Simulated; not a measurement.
# Ge2I4, r2SCAN: a self-consistent calculation at fixed positions

Program: an electronic-structure code (development build), plane waves with its own PAW datasets. The cell is strained, with displaced atoms. It was generated, and needn't be a real material. It carries a charge of -1 e.

## Input

Lengths are in Å, energies in eV and positions fractional. Keys for the starting density, mixing and convergence are left out.

```yaml
crystal:
  lattice:
    - [6.07029, 3.474943, -0.021674]
    - [-2.023443, 3.474965, -0.009645]
    - [-0.009742, -0.023666, 6.568265]
  atoms:
    - { symbol: Ge, position: [0.994712, 0.903393, 0.027044] }
    - { symbol: Ge, position: [0.503968, 0.489469, 0.977056] }
    - { symbol: I, position: [0.195757, 0.509917, 0.248237] }
    - { symbol: I, position: [0.702003, 0.984514, 0.23885] }
    - { symbol: I, position: [0.142625, 0.483501, 0.725831] }
    - { symbol: I, position: [0.696506, 0.981322, 0.731483] }
kpoints:
  mp_grid: { grid: [3, 5, 3], shift: [0.5, 0.0, 0.0] }
magnetization:
  spin_polarized: false
scf:
  occupations: { method: gaussian, width: 0.0741 }
  lower_state_search: "off"
hamiltonian:
  pseudopotentials: { kind: paw }
  xc: r2scan
total_charge: -1
basis:
  ecutwfc: 500
```

## Result

- Free energy: -38706.5533 eV per cell, -6451.0922 eV per atom (its zero depends on the PAW datasets)
- Energy extrapolated to zero smearing: -38706.5492 eV per cell
- Valence electrons: 97
- k-points at the start of the run: 23
- Spin: not polarised

Electrons near each atom are the smooth valence density's integral over a sphere (radii in Å: Ge 1.40, I 1.40). The spheres may overlap, only waves up to 11 Å⁻¹ are summed, and the values aren't ionic charges.

| Atom | Electrons |
|---|---|
| Ge 1 | 12.98 |
| Ge 2 | 12.67 |
| I 3 | 15.28 |
| I 4 | 15.28 |
| I 5 | 15.20 |
| I 6 | 15.20 |

Long-wave Fourier components of the smooth valence density, as the integral over the cell of the density times exp(-iG·r), in electrons:

| h k l | d, Å | Re | Im |
|---|---|---|---|
| 1 0 0 | 6.994 | 5.11 | 3.38 |
| 0 0 1 | 6.568 | 22.2 | -0.46 |
| 1 0 -1 | 4.803 | 1.06 | 1.77 |
| 1 0 1 | 4.773 | -3.07 | 1.31 |
| 0 1 0 | 4.021 | -1.91 | 7.74 |
| 1 -1 0 | 3.497 | 3.66 | 35.8 |
| 2 0 0 | 3.497 | -8.93 | -31.8 |
| 1 1 0 | 3.475 | -1.79 | 46.3 |
| 0 1 -1 | 3.437 | -3.45 | 7.98 |
| 0 1 1 | 3.422 | 1.98 | 2.39 |
| 0 0 2 | 3.284 | -23.4 | -8.05 |
| 2 0 -1 | 3.095 | 15.7 | -4.15 |
| 1 -1 1 | 3.088 | 18.9 | -9.35 |
| 1 -1 -1 | 3.086 | 18.4 | -6.12 |

This state isn't known to be the ground state.
